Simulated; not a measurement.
# S4Bi4Br4, r2SCAN with spin-orbit coupling: a self-consistent calculation at fixed positions

Program: an electronic-structure code (development build), plane waves with its own PAW datasets. The cell is a crystal's, with a point defect. It was generated, and needn't be a real material.

## Input

Lengths are in Å, energies in eV and positions fractional. Keys for the starting density, mixing and convergence are left out.

```yaml
crystal:
  lattice:
    - [8.023993, 0.367824, -0.056682]
    - [0.189611, 4.134608, 0.064747]
    - [-0.073072, 0.161921, 10.048494]
  atoms:
    - { symbol: S, position: [0.805859, 0.302295, 0.954814] }
    - { symbol: S, position: [0.674537, 0.751085, 0.427059] }
    - { symbol: S, position: [0.381004, 0.263114, 0.543667] }
    - { symbol: Bi, position: [0.183581, 0.736091, 0.03755] }
    - { symbol: Bi, position: [0.107343, 0.17216, 0.857027] }
    - { symbol: Bi, position: [0.346957, 0.73863, 0.393562] }
    - { symbol: Bi, position: [0.613921, 0.219971, 0.647668] }
    - { symbol: S, position: [0.818387, 0.789312, 0.142314] }
    - { symbol: Br, position: [0.552785, 0.307865, 0.190908] }
    - { symbol: Br, position: [0.944487, 0.754741, 0.68082] }
    - { symbol: Br, position: [0.999426, 0.290916, 0.282853] }
    - { symbol: Br, position: [0.435833, 0.836216, 0.836141] }
kpoints:
  mp_grid: { grid: [3, 5, 2], shift: [0.5, 0.0, 0.0] }
magnetization:
  noncollinear: true
  spin_orbit: true
scf:
  occupations: { method: methfessel_paxton, width: 0.0685 }
hamiltonian:
  pseudopotentials: { kind: paw_fr }
  xc: r2scan
total_charge: 1
basis:
  ecutwfc: 500
```

## Result

- Free energy: -64292.5952 eV per cell, -5357.7163 eV per atom (its zero depends on the PAW datasets)
- Energy extrapolated to zero smearing: -64292.5948 eV per cell
- Valence electrons: 111
- k-points at the start of the run: 16
- Spin: spinor wavefunctions, with every site's spin moment under 0.01 μB

Electrons near each atom are the smooth valence density's integral over a sphere (radii in Å: S 1.32, Bi 1.40, Br 1.40). The spheres may overlap, only waves up to 11 Å⁻¹ are summed, and the values aren't ionic charges.

| Atom | Electrons |
|---|---|
| S 1 | 4.97 |
| S 2 | 5.05 |
| S 3 | 5.75 |
| Bi 4 | 12.88 |
| Bi 5 | 12.93 |
| Bi 6 | 12.71 |
| Bi 7 | 12.92 |
| S 8 | 4.75 |
| Br 9 | 5.95 |
| Br 10 | 6.04 |
| Br 11 | 5.92 |
| Br 12 | 6.09 |

Long-wave Fourier components of the smooth valence density, as its integral over the cell times exp(-iG·r), in electrons:

| h k l | d, Å | Re | Im |
|---|---|---|---|
| 0 0 1 | 10.044 | 3.05 | 5.46 |
| 1 0 0 | 7.998 | -3.64 | -10.1 |
| 1 0 -1 | 6.308 | 25.1 | -9.99 |
| 1 0 1 | 6.207 | 19.9 | -5.61 |
| 0 0 2 | 5.022 | 2.34 | 4.65 |
| 1 0 -2 | 4.285 | -19.6 | -14.8 |
| 1 0 2 | 4.222 | 15.8 | -5.12 |
| 0 1 0 | 4.120 | 4.19 | 1.02 |
| 2 0 0 | 3.999 | 0.26 | -8.92 |
| 0 1 1 | 3.856 | 16.6 | 9.79 |
| 1 1 0 | 3.808 | 14.3 | -1.16 |
| 0 1 -1 | 3.769 | -12.7 | -7.79 |
| 2 0 -1 | 3.737 | -15.9 | -18.1 |
| 2 0 1 | 3.694 | 5.85 | -5.35 |

This state isn't known to be the ground state.
